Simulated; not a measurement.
# CdMg2, PBE with spin-orbit coupling: a self-consistent calculation at fixed positions

Program: an electronic-structure code (development build), plane waves with its own PAW datasets. The cell is a known structure type with other elements put in, at an estimated volume. It was generated, and needn't be a real material.

## Input

Lengths are in Å, energies in eV and positions fractional. Keys for the starting density, mixing and convergence are left out.

```yaml
crystal:
  lattice:
    - [0.0, 3.288509, 3.288509]
    - [3.288509, 0.0, 3.288509]
    - [3.288509, 3.288509, 0.0]
  atoms:
    - { symbol: Cd, position: [0.0, 0.0, 0.0] }
    - { symbol: Mg, position: [0.25, 0.25, 0.25] }
    - { symbol: Mg, position: [0.75, 0.75, 0.75] }
kpoints:
  mp_grid: { grid: [5, 5, 5], shift: [0.0, 0.0, 0.0] }
magnetization:
  noncollinear: true
  spin_orbit: true
scf:
  occupations: { method: fermi_dirac }
hamiltonian:
  pseudopotentials: { kind: paw_fr }
  xc: pbe
basis:
  ecutwfc: 420
```

## Result

- Free energy: -12104.7083 eV per cell, -4034.9028 eV per atom (its zero depends on the PAW datasets)
- Energy extrapolated to zero smearing: -12104.6851 eV per cell
- Valence electrons: 40
- k-points at the start of the run: 10
- Spin: spinor wavefunctions, with every site's spin moment under 0.01 μB

Electrons near each atom are the smooth valence density's integral over a sphere (radii in Å: Cd 1.40, Mg 1.40). The spheres may overlap, only waves up to 11 Å⁻¹ are summed, and the values aren't ionic charges.

| Atom | Electrons |
|---|---|
| Cd 1 | 18.91 |
| Mg 2 | 8.92 |
| Mg 3 | 8.92 |

Long-wave Fourier components of the smooth valence density, as its integral over the cell times exp(-iG·r), in electrons:

| h k l | d, Å | Re | Im |
|---|---|---|---|
| 0 0 1 | 3.797 | 15.4 | 0.00 |
| 0 1 0 | 3.797 | 15.4 | 0.00 |
| 1 0 0 | 3.797 | 15.4 | 0.00 |
| 1 1 1 | 3.797 | 15.4 | 0.00 |
| 0 1 1 | 3.288 | -0.42 | 0.00 |
| 1 0 1 | 3.288 | -0.42 | 0.00 |
| 1 1 0 | 3.288 | -0.42 | 0.00 |
| 0 1 -1 | 2.325 | 23.4 | 0.00 |
| 1 0 -1 | 2.325 | 23.4 | 0.00 |
| 1 1 2 | 2.325 | 23.4 | 0.00 |
| 1 2 1 | 2.325 | 23.4 | 0.00 |
| 1 -1 0 | 2.325 | 23.4 | 0.00 |
| 2 1 1 | 2.325 | 23.4 | 0.00 |
| 0 1 2 | 1.983 | 9.04 | 0.00 |

This state isn't known to be the ground state.
